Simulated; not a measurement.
# Eu8Ir2, PBE: a self-consistent calculation at fixed positions

Program: an electronic-structure code (development build), plane waves with its own PAW datasets. The cell is disordered. It was generated, and needn't be a real material.

## Input

Lengths are in Å, energies in eV and positions fractional. Keys for the starting density, mixing and convergence are left out.

```yaml
crystal:
  lattice:
    - [7.628225, -0.020117, 0.446785]
    - [-1.299297, 5.672131, 0.058053]
    - [1.12895, 0.893622, 8.885197]
  atoms:
    - { symbol: Eu, position: [0.009586, 0.95394, 0.175824] }
    - { symbol: Eu, position: [0.591224, 0.115395, 0.304871] }
    - { symbol: Eu, position: [0.348349, 0.871074, 0.736583] }
    - { symbol: Eu, position: [0.95973, 0.464852, 0.964859] }
    - { symbol: Eu, position: [0.496993, 0.362883, 0.928089] }
    - { symbol: Eu, position: [0.835182, 0.512643, 0.523383] }
    - { symbol: Eu, position: [0.801523, 0.933176, 0.792579] }
    - { symbol: Eu, position: [0.258278, 0.512445, 0.266869] }
    - { symbol: Ir, position: [0.398076, 0.398782, 0.571737] }
    - { symbol: Ir, position: [0.122968, 0.026558, 0.496547] }
kpoints:
  mp_grid: { grid: [3, 3, 2], shift: [0.5, 0.5, 0.0] }
magnetization:
  spin_polarized: false
scf:
  occupations: { method: fermi_dirac }
  lower_state_search: "off"
hamiltonian:
  pseudopotentials: { kind: paw }
  xc: pbe
basis:
  ecutwfc: 420
```

## Result

- Free energy: -93946.6795 eV per cell, -9394.6679 eV per atom (its zero depends on the PAW datasets)
- Energy extrapolated to zero smearing: -93943.1885 eV per cell
- Valence electrons: 170
- k-points at the start of the run: 10
- Spin: not polarised

Electrons near each atom are the smooth valence density's integral over a sphere (radii in Å: Eu 1.40, Ir 1.40). The spheres may overlap, only waves up to 11 Å⁻¹ are summed, and the values aren't ionic charges.

| Atom | Electrons |
|---|---|
| Eu 1 | 14.73 |
| Eu 2 | 14.66 |
| Eu 3 | 14.69 |
| Eu 4 | 14.75 |
| Eu 5 | 14.72 |
| Eu 6 | 14.67 |
| Eu 7 | 14.72 |
| Eu 8 | 14.70 |
| Ir 9 | 15.61 |
| Ir 10 | 15.63 |

Long-wave Fourier components of the smooth valence density, as its integral over the cell times exp(-iG·r), in electrons:

| h k l | d, Å | Re | Im |
|---|---|---|---|
| 0 0 1 | 8.780 | -13.6 | 5.61 |
| 1 0 0 | 7.285 | 3.58 | -9.43 |
| 1 0 1 | 6.279 | -2.03 | 0.32 |
| 0 1 0 | 5.626 | -1.77 | -12.0 |
| 1 0 -1 | 5.112 | 13.1 | 23.5 |
| 1 -1 0 | 5.095 | 10.2 | -15.8 |
| 0 1 1 | 5.031 | -15.1 | 1.55 |
| 0 1 -1 | 4.489 | 5.27 | 2.37 |
| 1 -1 1 | 4.467 | -3.95 | 12.8 |
| 0 0 2 | 4.390 | 0.06 | 6.51 |
| 1 -1 -1 | 4.348 | -14.6 | 6.88 |
| 1 0 2 | 4.158 | 3.22 | -5.00 |
| 1 1 0 | 4.005 | 12.4 | 21.9 |
| 1 1 1 | 3.959 | 16.2 | 5.72 |

This state isn't known to be the ground state.
